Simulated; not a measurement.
# Pt4Eu2, PBE: a self-consistent calculation at fixed positions

Program: an electronic-structure code (development build), plane waves with its own PAW datasets. The cell is a known structure type with other elements put in, at an estimated volume. It was generated, and needn't be a real material.

## Input

Lengths are in Å, energies in eV and positions fractional. Keys for the starting density, mixing and convergence are left out.

```yaml
crystal:
  lattice:
    - [0.0, 3.902641, 3.902641]
    - [3.902641, 0.0, 3.902641]
    - [3.902641, 3.902641, 0.0]
  atoms:
    - { symbol: Pt, position: [0.625, 0.625, 0.625] }
    - { symbol: Pt, position: [0.125, 0.625, 0.625] }
    - { symbol: Pt, position: [0.625, 0.625, 0.125] }
    - { symbol: Pt, position: [0.625, 0.125, 0.625] }
    - { symbol: Eu, position: [0.0, 0.0, 0.0] }
    - { symbol: Eu, position: [0.25, 0.25, 0.25] }
kpoints:
  mp_grid: { grid: [4, 4, 4], shift: [0.0, 0.0, 0.0] }
magnetization:
  spin_polarized: false
scf:
  occupations: { method: fermi_dirac }
  lower_state_search: "off"
hamiltonian:
  pseudopotentials: { kind: paw }
  xc: pbe
basis:
  ecutwfc: 420
```

## Result

- Free energy: -67618.2096 eV per cell, -11269.7016 eV per atom (its zero depends on the PAW datasets)
- Energy extrapolated to zero smearing: -67617.3520 eV per cell
- Valence electrons: 106
- k-points at the start of the run: 8
- Spin: not polarised

Electrons near each atom are the smooth valence density's integral over a sphere (radii in Å: Pt 1.40, Eu 1.40). The spheres may overlap, only waves up to 11 Å⁻¹ are summed, and the values aren't ionic charges.

| Atom | Electrons |
|---|---|
| Pt 1 | 17.01 |
| Pt 2 | 17.01 |
| Pt 3 | 17.01 |
| Pt 4 | 17.01 |
| Eu 5 | 14.77 |
| Eu 6 | 14.77 |

Long-wave Fourier components of the smooth valence density, as its integral over the cell times exp(-iG·r), in electrons:

| h k l | d, Å | Re | Im |
|---|---|---|---|
| 1 1 1 | 4.506 | -7.43 | -7.43 |
| 0 1 0 | 4.506 | -7.43 | 7.43 |
| 1 0 0 | 4.506 | -7.43 | 7.43 |
| 0 0 1 | 4.506 | -7.43 | 7.43 |
| 1 1 2 | 2.760 | 17.6 | 0.00 |
| 1 2 1 | 2.760 | 17.6 | 0.00 |
| 1 -1 0 | 2.760 | 17.6 | 0.00 |
| 2 1 1 | 2.760 | 17.6 | 0.00 |
| 0 1 -1 | 2.760 | 17.6 | 0.00 |
| 1 0 -1 | 2.760 | 17.6 | 0.00 |
| 0 1 2 | 2.353 | 19.1 | 19.1 |
| 0 2 1 | 2.353 | 19.1 | 19.1 |
| 1 0 2 | 2.353 | 19.1 | 19.1 |
| 1 2 2 | 2.353 | 19.1 | -19.1 |

This state isn't known to be the ground state.
